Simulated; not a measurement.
# Ta2O5, PBE with spin-orbit coupling: a self-consistent calculation at fixed positions

Program: an electronic-structure code (development build), plane waves with its own PAW datasets. The cell matches entry 2102124 of the Crystallography Open Database, at 1.000 times its volume per atom.

## Input

Lengths are in Å, energies in eV and positions fractional. Keys for the starting density, mixing and convergence are left out.

```yaml
crystal:
  lattice:
    - [2.6126, 2.34955, 0.0]
    - [2.6126, -2.34955, 0.0]
    - [1.82822, 0.0, -5.56057]
  atoms:
    - { symbol: Ta, position: [0.2172, 0.2172, 0.7304] }
    - { symbol: Ta, position: [0.7828, 0.7828, 0.2696] }
    - { symbol: O, position: [0.353, 0.025, 0.066] }
    - { symbol: O, position: [0.975, 0.647, 0.934] }
    - { symbol: O, position: [0.771, 0.409, 0.677] }
    - { symbol: O, position: [0.591, 0.229, 0.323] }
    - { symbol: O, position: [0.201, 0.799, 0.5] }
kpoints:
  mp_grid: { grid: [5, 5, 3], shift: [0.5, 0.5, 0.0] }
magnetization:
  noncollinear: true
  spin_orbit: true
scf:
  occupations: { method: gaussian, width: 0.1033 }
hamiltonian:
  pseudopotentials: { kind: paw_fr }
  xc: pbe
basis:
  ecutwfc: 420
```

## Result

- Free energy: -22747.5653 eV per cell, -3249.6522 eV per atom (its zero depends on the PAW datasets)
- Energy extrapolated to zero smearing: -22747.5653 eV per cell
- Valence electrons: 56
- k-points at the start of the run: 24
- Spin: spinor wavefunctions, with every site's spin moment under 0.01 μB

Electrons near each atom are the smooth valence density's integral over a sphere (radii in Å: Ta 1.40, O 0.95). The spheres may overlap, only waves up to 11 Å⁻¹ are summed, and the values aren't ionic charges.

| Atom | Electrons |
|---|---|
| Ta 1 | 12.03 |
| Ta 2 | 12.03 |
| O 3 | 5.76 |
| O 4 | 5.76 |
| O 5 | 6.01 |
| O 6 | 6.01 |
| O 7 | 5.81 |

Long-wave Fourier components of the smooth valence density, as its integral over the cell times exp(-iG·r), in electrons:

| h k l | d, Å | Re | Im |
|---|---|---|---|
| 0 0 1 | 5.561 | -2.67 | 0.00 |
| 0 1 0 | 3.413 | 2.89 | 0.32 |
| 1 0 0 | 3.413 | 2.89 | -0.32 |
| 0 1 1 | 3.235 | 11.1 | -5.64 |
| 1 0 1 | 3.235 | 11.1 | 5.64 |
| 0 0 2 | 2.780 | -6.49 | 0.00 |
| 0 1 -1 | 2.665 | -6.42 | 7.69 |
| 1 0 -1 | 2.665 | -6.42 | -7.69 |
| 1 1 1 | 2.587 | -1.24 | 0.00 |
| 1 1 0 | 2.482 | -7.55 | 0.00 |
| 0 1 2 | 2.425 | -1.94 | 7.56 |
| 1 0 2 | 2.425 | -1.94 | -7.56 |
| 1 -1 0 | 2.350 | -2.00 | -14.3 |
| 1 1 2 | 2.229 | -3.59 | 0.00 |

This state isn't known to be the ground state.
